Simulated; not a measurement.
# InFO, HSE06: a self-consistent calculation at fixed positions

Program: an electronic-structure code (development build), plane waves with its own PAW datasets. The system is an isolated atom, molecule or cluster in a periodic box.

## Input

Lengths are in Å, energies in eV and positions fractional. Keys for the starting density, mixing and convergence are left out.

```yaml
crystal:
  lattice:
    - [14.885828, 0.0, 0.0]
    - [0.0, 14.885828, 0.0]
    - [0.0, 0.0, 14.885828]
  atoms:
    - { symbol: In, position: [0.5, 0.5, 0.5] }
    - { symbol: F, position: [0.600082819, 0.5, 0.569430506] }
    - { symbol: O, position: [0.396577774, 0.5, 0.571747154] }
kpoints:
  mp_grid: { grid: [1, 1, 1], shift: [0, 0, 0] }
magnetization:
  spin_polarized: false
scf:
  occupations: { method: fermi_dirac, width: 0.0254 }
hamiltonian:
  pseudopotentials: { kind: paw }
  xc: hse06
basis:
  ecutwfc: 420
```

## Result

- Free energy: -6971.9050 eV per cell, -2323.9683 eV per atom (its zero depends on the PAW datasets)
- Valence electrons: 26
- k-points at the start of the run: 1
- Spin: not polarised

Electrons near each atom are the smooth valence density's integral over a sphere (radii in Å: In 1.40, F 0.96, O 0.95). The spheres may overlap, only waves up to 11 Å⁻¹ are summed, and the values aren't ionic charges.

| Atom | Electrons |
|---|---|
| In 1 | 11.96 |
| F 2 | 6.77 |
| O 3 | 5.48 |

Long-wave Fourier components of the smooth valence density, as its integral over the cell times exp(-iG·r), in electrons:

| h k l | d, Å | Re | Im |
|---|---|---|---|
| 0 0 1 | 14.886 | -24.2 | 5.89 |
| 0 1 0 | 14.886 | -25.5 | 0.00 |
| 1 0 0 | 14.886 | -22.8 | 0.32 |
| 0 1 1 | 10.526 | 23.8 | -5.80 |
| 0 1 -1 | 10.526 | 23.8 | 5.80 |
| 1 0 1 | 10.526 | 21.2 | -4.98 |
| 1 0 -1 | 10.526 | 21.5 | 4.36 |
| 1 1 0 | 10.526 | 22.4 | -0.34 |
| 1 -1 0 | 10.526 | 22.4 | -0.34 |
| 1 1 1 | 8.594 | -20.8 | 4.92 |
| 1 1 -1 | 8.594 | -21.1 | -4.26 |
| 1 -1 1 | 8.594 | -20.8 | 4.92 |
| 1 -1 -1 | 8.594 | -21.1 | -4.26 |
| 0 0 2 | 7.443 | 19.4 | -10.2 |

This state isn't known to be the ground state.
